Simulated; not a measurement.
# C2Cl2O4Bi2, PBE: a self-consistent calculation at fixed positions

Program: an electronic-structure code (development build), plane waves with its own PAW datasets. The cell is a known structure type with other elements put in, at an estimated volume. It was generated, and needn't be a real material.

## Input

Lengths are in Å, energies in eV and positions fractional. Keys for the starting density, mixing and convergence are left out.

```yaml
crystal:
  lattice:
    - [3.015975, 2.980592, 0.0]
    - [3.015975, -2.980592, 0.0]
    - [0.872247, 0.0, -9.525418]
  atoms:
    - { symbol: C, position: [0.633, 0.367, 0.5] }
    - { symbol: C, position: [0.367, 0.633, 0.5] }
    - { symbol: Cl, position: [0.273, 0.273, 0.8811] }
    - { symbol: Cl, position: [0.727, 0.727, 0.1189] }
    - { symbol: O, position: [0.788, 0.328, 0.6109] }
    - { symbol: O, position: [0.672, 0.212, 0.3891] }
    - { symbol: O, position: [0.212, 0.672, 0.3891] }
    - { symbol: O, position: [0.328, 0.788, 0.6109] }
    - { symbol: Bi, position: [0.7732, 0.7732, 0.777] }
    - { symbol: Bi, position: [0.2268, 0.2268, 0.223] }
kpoints:
  mp_grid: { grid: [4, 4, 2], shift: [0.0, 0.0, 0.0] }
magnetization:
  spin_polarized: false
scf:
  occupations: { method: fermi_dirac }
  lower_state_search: "off"
hamiltonian:
  pseudopotentials: { kind: paw }
  xc: pbe
basis:
  ecutwfc: 420
```

## Result

- Free energy: -29721.9503 eV per cell, -2972.1950 eV per atom (its zero depends on the PAW datasets)
- Energy extrapolated to zero smearing: -29721.8682 eV per cell
- Valence electrons: 76
- k-points at the start of the run: 14
- Spin: not polarised

Electrons near each atom are the smooth valence density's integral over a sphere (radii in Å: C 1.06, Cl 1.28, O 0.95, Bi 1.40). The spheres may overlap, only waves up to 11 Å⁻¹ are summed, and the values aren't ionic charges.

| Atom | Electrons |
|---|---|
| C 1 | 5.35 |
| C 2 | 5.35 |
| Cl 3 | 6.13 |
| Cl 4 | 6.13 |
| O 5 | 5.88 |
| O 6 | 5.88 |
| O 7 | 5.88 |
| O 8 | 5.88 |
| Bi 9 | 12.44 |
| Bi 10 | 12.44 |

Long-wave Fourier components of the smooth valence density, as its integral over the cell times exp(-iG·r), in electrons:

| h k l | d, Å | Re | Im |
|---|---|---|---|
| 0 0 1 | 9.525 | -11.1 | 0.00 |
| 0 0 2 | 4.763 | -10.2 | 0.00 |
| 0 1 0 | 4.231 | -4.66 | 0.00 |
| 1 0 0 | 4.231 | -4.66 | 0.00 |
| 0 1 1 | 3.962 | -8.53 | 0.00 |
| 1 0 1 | 3.962 | -8.53 | 0.00 |
| 0 1 -1 | 3.778 | 17.8 | 0.00 |
| 1 0 -1 | 3.778 | 17.8 | 0.00 |
| 0 1 2 | 3.269 | -3.03 | 0.00 |
| 1 0 2 | 3.269 | -3.03 | 0.00 |
| 0 0 3 | 3.175 | -7.98 | 0.00 |
| 0 1 -2 | 3.067 | -8.12 | 0.00 |
| 1 0 -2 | 3.067 | -8.12 | 0.00 |
| 1 1 0 | 3.003 | -4.15 | 0.00 |

This state isn't known to be the ground state.
